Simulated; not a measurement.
# Cd2Os2, r2SCAN: a self-consistent calculation at fixed positions

Program: an electronic-structure code (development build), plane waves with its own PAW datasets. The cell is a known structure type with other elements put in, at an estimated volume. It was generated, and needn't be a real material.

## Input

Lengths are in Å, energies in eV and positions fractional. Keys for the starting density, mixing and convergence are left out.

```yaml
crystal:
  lattice:
    - [4.532195, 0.0, 0.0]
    - [0.0, 4.532195, 0.0]
    - [0.0, 0.0, 3.739788]
  atoms:
    - { symbol: Cd, position: [0.0, 0.5, 0.5] }
    - { symbol: Cd, position: [0.5, 0.0, 0.5] }
    - { symbol: Os, position: [0.5, 0.5, 0.0] }
    - { symbol: Os, position: [0.0, 0.0, 0.0] }
kpoints:
  mp_grid: { grid: [4, 4, 5], shift: [0.0, 0.0, 0.0] }
magnetization:
  spin_polarized: false
scf:
  occupations: { method: fermi_dirac }
  lower_state_search: "off"
hamiltonian:
  pseudopotentials: { kind: paw }
  xc: r2scan
basis:
  ecutwfc: 500
```

## Result

- Free energy: -39326.6863 eV per cell, -9831.6716 eV per atom (its zero depends on the PAW datasets)
- Energy extrapolated to zero smearing: -39326.5682 eV per cell
- Valence electrons: 72
- k-points at the start of the run: 18
- Spin: not polarised

Electrons near each atom are the smooth valence density's integral over a sphere (radii in Å: Cd 1.40, Os 1.40). The spheres may overlap, only waves up to 11 Å⁻¹ are summed, and the values aren't ionic charges.

| Atom | Electrons |
|---|---|
| Cd 1 | 18.84 |
| Cd 2 | 18.84 |
| Os 3 | 14.45 |
| Os 4 | 14.45 |

Long-wave Fourier components of the smooth valence density, as its integral over the cell times exp(-iG·r), in electrons:

| h k l | d, Å | Re | Im |
|---|---|---|---|
| 0 0 1 | 3.740 | -8.58 | 0.00 |
| 1 1 0 | 3.205 | -8.79 | 0.00 |
| 1 -1 0 | 3.205 | -8.79 | 0.00 |
| 1 1 1 | 2.433 | 36.8 | 0.00 |
| 1 1 -1 | 2.433 | 36.8 | 0.00 |
| 1 -1 1 | 2.433 | 36.8 | 0.00 |
| 1 -1 -1 | 2.433 | 36.8 | 0.00 |
| 0 2 0 | 2.266 | 33.9 | 0.00 |
| 2 0 0 | 2.266 | 33.9 | 0.00 |
| 0 2 1 | 1.938 | -8.11 | 0.00 |
| 0 2 -1 | 1.938 | -8.11 | 0.00 |
| 2 0 1 | 1.938 | -8.11 | 0.00 |
| 2 0 -1 | 1.938 | -8.11 | 0.00 |
| 0 0 2 | 1.870 | 25.9 | 0.00 |

This state isn't known to be the ground state.
